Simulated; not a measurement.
# Pb3Pd9, a composed functional: a self-consistent calculation at fixed positions

Program: an electronic-structure code (development build), plane waves with its own PAW datasets. The cell is a slab in vacuum. It was generated, and needn't be a real material.

## Input

Lengths are in Å, energies in eV and positions fractional. Keys for the starting density, mixing and convergence are left out.

```yaml
crystal:
  lattice:
    - [4.06245, 0.0, 0.0]
    - [0.155024, -4.24992, 0.0]
    - [0.0, 0.0, 26.87996393]
  atoms:
    - { symbol: Pb, position: [0.977002, 0.978585, 0.31622066] }
    - { symbol: Pb, position: [0.92398, 0.929323, 0.45817707] }
    - { symbol: Pb, position: [0.877305, 0.828302, 0.6143624] }
    - { symbol: Pd, position: [0.500631, 0.980148, 0.39333427] }
    - { symbol: Pd, position: [0.367521, 0.824055, 0.53801115] }
    - { symbol: Pd, position: [0.376629, 0.948877, 0.67643401] }
    - { symbol: Pd, position: [0.83185, 0.524158, 0.39371321] }
    - { symbol: Pd, position: [0.935638, 0.407126, 0.53762176] }
    - { symbol: Pd, position: [0.819918, 0.368494, 0.68377934] }
    - { symbol: Pd, position: [0.460369, 0.535269, 0.32236427] }
    - { symbol: Pd, position: [0.367646, 0.46571, 0.45344256] }
    - { symbol: Pd, position: [0.380926, 0.515494, 0.6105439] }
kpoints:
  mp_grid: { grid: [5, 4, 1], shift: [0.5, 0.0, 0.0] }
magnetization:
  spin_polarized: false
scf:
  occupations: { method: gaussian, width: 0.1662 }
  lower_state_search: "off"
hamiltonian:
  pseudopotentials: { kind: paw }
  xc: { exchange: r2scan, correlation: pbesol }
efield:
  axis: 3
  dipole_correction: true
basis:
  ecutwfc: 500
```

## Result

- Free energy: -98748.5110 eV per cell, -8229.0426 eV per atom (its zero depends on the PAW datasets)
- Energy extrapolated to zero smearing: -98748.4789 eV per cell
- Valence electrons: 204
- k-points at the start of the run: 11
- Spin: not polarised

Electrons near each atom are the smooth valence density's integral over a sphere (radii in Å: Pb 1.40, Pd 1.40). The spheres may overlap, only waves up to 11 Å⁻¹ are summed, and the values aren't ionic charges.

| Atom | Electrons |
|---|---|
| Pb 1 | 12.02 |
| Pb 2 | 12.30 |
| Pb 3 | 12.40 |
| Pd 4 | 17.74 |
| Pd 5 | 17.51 |
| Pd 6 | 17.36 |
| Pd 7 | 17.82 |
| Pd 8 | 17.34 |
| Pd 9 | 17.24 |
| Pd 10 | 17.36 |
| Pd 11 | 17.50 |
| Pd 12 | 17.81 |

Long-wave Fourier components of the smooth valence density, as the integral over the cell of the density times exp(-iG·r), in electrons:

| h k l | d, Å | Re | Im |
|---|---|---|---|
| 0 0 1 | 26.880 | -146 | 1.68 |
| 0 0 2 | 13.440 | 28.4 | 0.75 |
| 0 0 3 | 8.960 | 46.0 | -6.23 |
| 0 0 4 | 6.720 | -36.0 | 8.76 |
| 0 0 5 | 5.376 | -7.61 | -3.62 |
| 0 0 6 | 4.480 | 18.2 | -6.98 |
| 0 1 0 | 4.250 | -20.6 | 18.7 |
| 0 1 1 | 4.198 | 22.2 | -15.0 |
| 0 1 -1 | 4.198 | 13.2 | -17.6 |
| 1 0 0 | 4.060 | -16.3 | -0.68 |
| 0 1 2 | 4.052 | -10.1 | 10.2 |
| 0 1 -2 | 4.052 | -10.7 | 7.99 |
| 1 0 1 | 4.014 | 14.0 | 7.05 |
| 1 0 -1 | 4.014 | 6.05 | -0.38 |

This state isn't known to be the ground state.
